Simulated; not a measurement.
# O10Ca2CsPt3, PBE: a self-consistent calculation at fixed positions

Program: an electronic-structure code (development build), plane waves with its own PAW datasets. The cell is a known structure type with other elements put in, then strained and with its atoms displaced. It was generated, and needn't be a real material.

## Input

Lengths are in Å, energies in eV and positions fractional. Keys for the starting density, mixing and convergence are left out.

```yaml
crystal:
  lattice:
    - [3.739692, -0.039268, -0.059228]
    - [-0.039268, 3.893177, -0.009719]
    - [-0.235997, -0.038727, 15.221543]
  atoms:
    - { symbol: O, position: [0.00611, 0.485492, 0.257505] }
    - { symbol: O, position: [0.495218, 0.98958, 0.254391] }
    - { symbol: O, position: [0.014104, 0.493418, 0.743137] }
    - { symbol: O, position: [0.469347, 0.011946, 0.743474] }
    - { symbol: Ca, position: [0.510286, 0.513892, 0.14446] }
    - { symbol: Ca, position: [0.491334, 0.492287, 0.855968] }
    - { symbol: O, position: [0.984511, 0.999892, 0.392138] }
    - { symbol: O, position: [0.001675, 0.018932, 0.604316] }
    - { symbol: Cs, position: [0.496462, 0.479312, 0.496732] }
    - { symbol: Pt, position: [0.988032, 0.986777, 0.278037] }
    - { symbol: Pt, position: [0.010612, 0.009283, 0.72101] }
    - { symbol: O, position: [0.995235, 0.97733, 0.128575] }
    - { symbol: O, position: [0.990575, 0.975111, 0.876897] }
    - { symbol: O, position: [0.020519, 0.492578, 0.002766] }
    - { symbol: O, position: [0.49961, 0.991237, 0.001808] }
    - { symbol: Pt, position: [0.004576, 0.012536, 0.002729] }
kpoints:
  mp_grid: { grid: [5, 5, 2], shift: [0.5, 0.5, 0.0] }
magnetization:
  spin_polarized: false
scf:
  occupations: { method: fermi_dirac }
  lower_state_search: "off"
hamiltonian:
  pseudopotentials: { kind: paw }
  xc: pbe
basis:
  ecutwfc: 420
```

## Result

- Free energy: -52537.2929 eV per cell, -3283.5808 eV per atom (its zero depends on the PAW datasets)
- Energy extrapolated to zero smearing: -52537.0527 eV per cell
- Valence electrons: 143
- k-points at the start of the run: 26
- Spin: not polarised

Electrons near each atom are the smooth valence density's integral over a sphere (radii in Å: O 0.95, Ca 1.40, Cs 1.40, Pt 1.40). The spheres may overlap, only waves up to 11 Å⁻¹ are summed, and the values aren't ionic charges.

| Atom | Electrons |
|---|---|
| O 1 | 5.71 |
| O 2 | 5.79 |
| O 3 | 5.72 |
| O 4 | 5.86 |
| Ca 5 | 8.40 |
| Ca 6 | 8.38 |
| O 7 | 5.71 |
| O 8 | 5.66 |
| Cs 9 | 6.70 |
| Pt 10 | 18.04 |
| Pt 11 | 18.09 |
| O 12 | 5.70 |
| O 13 | 5.68 |
| O 14 | 5.76 |
| O 15 | 5.83 |
| Pt 16 | 18.14 |

Long-wave Fourier components of the smooth valence density, as its integral over the cell times exp(-iG·r), in electrons:

| h k l | d, Å | Re | Im |
|---|---|---|---|
| 0 0 1 | 15.216 | 24.6 | -0.93 |
| 0 0 2 | 7.608 | -20.0 | -0.81 |
| 0 0 3 | 5.072 | 19.6 | -0.79 |
| 0 1 0 | 3.893 | 40.4 | -0.73 |
| 0 0 4 | 3.804 | 35.0 | -0.31 |
| 0 1 -1 | 3.776 | 0.27 | 1.66 |
| 0 1 1 | 3.766 | 6.68 | 0.96 |
| 1 0 0 | 3.738 | 40.0 | -1.79 |
| 1 0 -1 | 3.656 | -0.35 | -0.59 |
| 1 0 1 | 3.604 | 6.67 | -1.07 |
| 0 1 -2 | 3.473 | -8.52 | -0.45 |
| 0 1 2 | 3.458 | -9.31 | -1.94 |
| 1 0 -2 | 3.397 | -8.19 | 1.14 |
| 1 0 2 | 3.314 | -9.18 | 0.01 |

This state isn't known to be the ground state.
